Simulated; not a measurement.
# Rh6EuAs4, r2SCAN: a self-consistent calculation at fixed positions

Program: an electronic-structure code (development build), plane waves with its own PAW datasets. The cell is a known structure type with other elements put in, then strained and with its atoms displaced. It was generated, and needn't be a real material.

## Input

Lengths are in Å, energies in eV and positions fractional. Keys for the starting density, mixing and convergence are left out.

```yaml
crystal:
  lattice:
    - [7.004557, -0.108285, 0.01596]
    - [-3.596056, 6.621489, 0.04088]
    - [0.008323, 0.02942, 3.901794]
  atoms:
    - { symbol: Rh, position: [0.526847, 0.453174, 0.019336] }
    - { symbol: Rh, position: [0.924608, 0.459613, 0.002121] }
    - { symbol: Rh, position: [0.533775, 0.066478, 0.009038] }
    - { symbol: Eu, position: [0.013426, 0.01002, 0.991042] }
    - { symbol: As, position: [0.812134, 0.174712, 0.524149] }
    - { symbol: As, position: [0.369678, 0.193961, 0.50237] }
    - { symbol: As, position: [0.808804, 0.619612, 0.499362] }
    - { symbol: As, position: [0.33031, 0.645775, 0.001525] }
    - { symbol: Rh, position: [0.192235, 0.802488, 0.499508] }
    - { symbol: Rh, position: [0.599011, 0.797146, 0.52507] }
    - { symbol: Rh, position: [0.21273, 0.401097, 0.523406] }
kpoints:
  mp_grid: { grid: [3, 3, 5], shift: [0.0, 0.5, 0.0] }
magnetization:
  spin_polarized: false
scf:
  occupations: { method: fermi_dirac, width: 0.0868 }
  lower_state_search: standard
hamiltonian:
  pseudopotentials: { kind: paw }
  xc: r2scan
basis:
  ecutwfc: 500
```

## Result

- Free energy: -66730.1648 eV per cell, -6066.3786 eV per atom (its zero depends on the PAW datasets)
- Energy extrapolated to zero smearing: -66730.0523 eV per cell
- Valence electrons: 179
- k-points at the start of the run: 23
- Spin: not polarised

Electrons near each atom are the smooth valence density's integral over a sphere (radii in Å: Rh 1.40, Eu 1.40, As 1.40). The spheres may overlap, only waves up to 11 Å⁻¹ are summed, and the values aren't ionic charges.

| Atom | Electrons |
|---|---|
| Rh 1 | 16.42 |
| Rh 2 | 16.29 |
| Rh 3 | 16.25 |
| Eu 4 | 14.77 |
| As 5 | 14.34 |
| As 6 | 14.46 |
| As 7 | 14.42 |
| As 8 | 14.50 |
| Rh 9 | 16.37 |
| Rh 10 | 16.43 |
| Rh 11 | 16.56 |

Long-wave Fourier components of the smooth valence density, as its integral over the cell times exp(-iG·r), in electrons:

| h k l | d, Å | Re | Im |
|---|---|---|---|
| 0 1 0 | 6.565 | -11.2 | -0.01 |
| 1 -1 0 | 6.256 | -5.73 | 3.26 |
| 1 0 0 | 6.103 | -10.9 | -5.22 |
| 0 0 1 | 3.901 | -11.2 | 3.86 |
| 1 -2 0 | 3.762 | -3.23 | 1.57 |
| 1 1 0 | 3.663 | -0.87 | 2.07 |
| 2 -1 0 | 3.501 | -3.64 | -6.03 |
| 0 1 1 | 3.376 | -6.05 | -4.89 |
| 0 1 -1 | 3.332 | -6.63 | -7.86 |
| 1 -1 -1 | 3.315 | -2.15 | -3.58 |
| 1 -1 1 | 3.306 | -12.5 | -2.68 |
| 1 0 1 | 3.304 | -5.66 | 4.77 |
| 0 2 0 | 3.282 | 6.33 | -9.66 |
| 1 0 -1 | 3.271 | -4.87 | 0.86 |

This state isn't known to be the ground state.
